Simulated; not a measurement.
# MnSnNi2, r2SCAN +U with spin-orbit coupling: a self-consistent calculation at fixed positions

Program: an electronic-structure code (development build), plane waves with its own PAW datasets. The cell is a known structure type with other elements put in, then strained and with its atoms displaced. It was generated, and needn't be a real material.

## Input

Lengths are in Å, energies in eV and positions fractional. Keys for the starting density, mixing and convergence are left out.

```yaml
crystal:
  lattice:
    - [-0.004144, 2.952092, 2.98315]
    - [2.966354, -0.0033, 2.982306]
    - [3.009336, 2.99423, -0.046282]
  atoms:
    - { symbol: Mn, position: [0.530069, 0.570908, 0.450177], spin: 4.5, spin_axis: [0.52782, 0.71109, -0.4645] }
    - { symbol: Sn, position: [0.051703, 0.950744, 0.958675] }
    - { symbol: Ni, position: [0.291303, 0.172689, 0.384443], spin: 2, spin_axis: [0.52782, 0.71109, -0.4645] }
    - { symbol: Ni, position: [0.704871, 0.746837, 0.804063], spin: 2, spin_axis: [0.52782, 0.71109, -0.4645] }
kpoints:
  mp_grid: { grid: [5, 5, 5], shift: [0.5, 0.0, 0.5] }
magnetization:
  noncollinear: true
  spin_orbit: true
scf:
  occupations: { method: fermi_dirac }
hamiltonian:
  pseudopotentials: { kind: paw_fr }
  xc: r2scan
  hubbard:
    projectors: all-electron-ortho-atomic
    sites:
      - { species: Mn, l: d, u_eff: 6.8 }
      - { species: Ni, l: d, u_eff: 4.04 }
basis:
  ecutwfc: 500
```

## Result

- Free energy: -21611.3565 eV per cell, -5402.8391 eV per atom (its zero depends on the PAW datasets)
- Energy extrapolated to zero smearing: -21611.3340 eV per cell
- Valence electrons: 65
- k-points at the start of the run: 125
- Spin: spinor wavefunctions
- Total spin moment of the cell: about (2.5, 3.4, -2.2) μB

Electrons near each atom are the smooth valence density's integral over a sphere (radii in Å: Mn 1.40, Sn 1.40, Ni 1.38). The spheres may overlap, only waves up to 11 Å⁻¹ are summed, and the values aren't ionic charges. The spin moments are the program's own, under a smooth weight round each atom that overlaps its neighbours', so an atom can show some of a neighbour's spin and they needn't add up to the total.

| Atom | Electrons | Spin moment (x, y, z), μB |
|---|---|---|
| Mn 1 | 14.56 | 2.20, 2.97, -1.94 |
| Sn 2 | 13.01 | -0.01, -0.02, 0.01 |
| Ni 3 | 18.62 | 0.14, 0.18, -0.12 |
| Ni 4 | 18.30 | 0.10, 0.13, -0.08 |

Eigenvalues of the Hubbard occupation matrices (spin and orbital together):

- Mn 1 3d: 0.05 0.06 0.07 0.07 0.09 0.99 0.99 0.99 0.99 0.99
- Ni 3 3d: 0.88 0.90 0.91 0.92 0.92 0.93 0.93 0.94 0.94 0.95
- Ni 4 3d: 0.88 0.91 0.91 0.91 0.92 0.92 0.93 0.93 0.94 0.95

Long-wave Fourier components of the smooth valence density, as its integral over the cell times exp(-iG·r), in electrons:

| h k l | d, Å | Re | Im |
|---|---|---|---|
| 0 0 1 | 3.503 | -7.88 | 3.03 |
| 1 0 0 | 3.438 | -10.2 | -0.92 |
| 0 1 0 | 3.437 | 5.23 | 9.27 |
| 1 1 1 | 3.432 | 6.25 | 3.01 |
| 1 1 0 | 3.005 | -10.1 | -13.5 |
| 0 1 1 | 2.990 | -8.87 | 12.3 |
| 1 0 1 | 2.974 | -1.54 | 13.8 |
| 1 0 -1 | 2.136 | 30.0 | 5.75 |
| 0 1 -1 | 2.130 | 24.4 | 9.51 |
| 1 1 2 | 2.122 | 24.3 | -12.4 |
| 1 2 1 | 2.103 | 32.3 | -4.14 |
| 2 1 1 | 2.098 | 30.0 | -10.0 |
| 1 -1 0 | 2.095 | 30.7 | -5.86 |
| 1 1 -1 | 1.827 | 3.08 | 7.47 |

This state isn't known to be the ground state.
